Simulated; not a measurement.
# O2S2La2CuMn, r2SCAN: a self-consistent calculation at fixed positions

Program: an electronic-structure code (development build), plane waves with its own PAW datasets. The cell is a crystal's, with a point defect. It was generated, and needn't be a real material.

## Input

Lengths are in Å, energies in eV and positions fractional. Keys for the starting density, mixing and convergence are left out.

```yaml
crystal:
  lattice:
    - [4.051191, -0.045401, 0.051201]
    - [-0.045401, 3.944929, -0.030237]
    - [0.109127, -0.064446, 8.466175]
  atoms:
    - { symbol: O, position: [0.235748, 0.774796, 0.013063] }
    - { symbol: O, position: [0.745076, 0.243509, 0.992682] }
    - { symbol: S, position: [0.243038, 0.254852, 0.646822] }
    - { symbol: S, position: [0.720642, 0.767284, 0.347516] }
    - { symbol: La, position: [0.276343, 0.247544, 0.124895] }
    - { symbol: La, position: [0.793328, 0.737639, 0.849847] }
    - { symbol: Cu, position: [0.290137, 0.71753, 0.501604] }
    - { symbol: Mn, position: [0.743807, 0.230568, 0.489713] }
kpoints:
  mp_grid: { grid: [5, 5, 2], shift: [0.0, 0.0, 0.5] }
magnetization:
  spin_polarized: false
scf:
  occupations: { method: fermi_dirac, width: 0.1185 }
  lower_state_search: "off"
hamiltonian:
  pseudopotentials: { kind: paw }
  xc: r2scan
basis:
  ecutwfc: 500
```

## Result

- Free energy: -26023.1217 eV per cell, -3252.8902 eV per atom (its zero depends on the PAW datasets)
- Energy extrapolated to zero smearing: -26022.9935 eV per cell
- Valence electrons: 80
- k-points at the start of the run: 25
- Spin: not polarised

Electrons near each atom are the smooth valence density's integral over a sphere (radii in Å: O 0.95, S 1.32, La 1.40, Cu 1.40, Mn 1.40). The spheres may overlap, only waves up to 11 Å⁻¹ are summed, and the values aren't ionic charges.

| Atom | Electrons |
|---|---|
| O 1 | 5.84 |
| O 2 | 5.81 |
| S 3 | 5.53 |
| S 4 | 5.60 |
| La 5 | 8.52 |
| La 6 | 8.30 |
| Cu 7 | 18.88 |
| Mn 8 | 14.71 |

Long-wave Fourier components of the smooth valence density, as its integral over the cell times exp(-iG·r), in electrons:

| h k l | d, Å | Re | Im |
|---|---|---|---|
| 0 0 1 | 8.463 | -15.0 | -0.12 |
| 0 0 2 | 4.232 | 34.8 | 0.42 |
| 1 0 0 | 4.049 | -4.14 | -3.81 |
| 0 1 0 | 3.944 | -0.86 | 3.72 |
| 1 0 1 | 3.689 | 3.08 | 5.49 |
| 1 0 -1 | 3.617 | 7.23 | 0.69 |
| 0 1 -1 | 3.595 | 5.12 | -3.60 |
| 0 1 1 | 3.555 | -0.23 | -5.48 |
| 1 0 2 | 2.963 | -19.1 | -4.00 |
| 0 1 -2 | 2.907 | 8.66 | 2.47 |
| 1 0 -2 | 2.889 | 10.7 | -5.98 |
| 0 1 2 | 2.864 | -9.89 | 2.74 |
| 1 -1 0 | 2.857 | -19.8 | 5.09 |
| 0 0 3 | 2.821 | -16.9 | -3.23 |

This state isn't known to be the ground state.
